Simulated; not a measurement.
# Au4I4, LDA: a self-consistent calculation at fixed positions

Program: an electronic-structure code (development build), plane waves with its own PAW datasets. The cell is a slab in vacuum. It was generated, and needn't be a real material.

## Input

Lengths are in Å, energies in eV and positions fractional. Keys for the starting density, mixing and convergence are left out.

```yaml
crystal:
  lattice:
    - [4.354401, 0.0, 0.0]
    - [-0.003079, 13.708566, 0.0]
    - [0.0, 0.0, 20.33002048]
  atoms:
    - { symbol: Au, position: [0.024273, 0.99876, 0.57102246] }
    - { symbol: Au, position: [0.960819, 0.490683, 0.46862936] }
    - { symbol: Au, position: [0.488174, 0.987182, 0.47091952] }
    - { symbol: Au, position: [0.50672, 0.486899, 0.58189909] }
    - { symbol: I, position: [0.309838, 0.143648, 0.41810091] }
    - { symbol: I, position: [0.330943, 0.637813, 0.43164665] }
    - { symbol: I, position: [0.749914, 0.360867, 0.53373693] }
    - { symbol: I, position: [0.741106, 0.854522, 0.52427841] }
kpoints:
  mp_grid: { grid: [4, 2, 1], shift: [0.0, 0.5, 0.0] }
magnetization:
  spin_polarized: false
scf:
  occupations: { method: fermi_dirac }
  lower_state_search: "off"
hamiltonian:
  pseudopotentials: { kind: paw }
  xc: lda
efield:
  axis: 3
  dipole_correction: true
basis:
  ecutwfc: 420
```

## Result

- Free energy: -80876.6304 eV per cell, -10109.5788 eV per atom (its zero depends on the PAW datasets)
- Energy extrapolated to zero smearing: -80876.6121 eV per cell
- Valence electrons: 144
- k-points at the start of the run: 4
- Spin: not polarised

Electrons near each atom are the smooth valence density's integral over a sphere (radii in Å: Au 1.40, I 1.40). The spheres may overlap, only waves up to 11 Å⁻¹ are summed, and the values aren't ionic charges.

| Atom | Electrons |
|---|---|
| Au 1 | 17.73 |
| Au 2 | 17.89 |
| Au 3 | 17.99 |
| Au 4 | 17.94 |
| I 5 | 15.10 |
| I 6 | 15.04 |
| I 7 | 15.44 |
| I 8 | 15.23 |

Long-wave Fourier components of the smooth valence density, as its integral over the cell times exp(-iG·r), in electrons:

| h k l | d, Å | Re | Im |
|---|---|---|---|
| 0 0 1 | 20.330 | -133 | 0.96 |
| 0 1 0 | 13.709 | -0.91 | -0.94 |
| 0 1 1 | 11.366 | 0.80 | -1.97 |
| 0 1 -1 | 11.366 | 0.24 | 2.15 |
| 0 0 2 | 10.165 | 103 | -1.48 |
| 0 1 2 | 8.165 | -0.46 | 4.77 |
| 0 1 -2 | 8.165 | 1.45 | -0.67 |
| 0 2 0 | 6.854 | 55.6 | 7.62 |
| 0 0 3 | 6.777 | -63.6 | 1.20 |
| 0 2 1 | 6.495 | -70.7 | 0.98 |
| 0 2 -1 | 6.495 | -32.0 | -20.5 |
| 0 1 3 | 6.075 | 0.36 | -5.84 |
| 0 1 -3 | 6.075 | -3.90 | -3.17 |
| 0 2 2 | 5.683 | 73.7 | -1.75 |

This state isn't known to be the ground state.
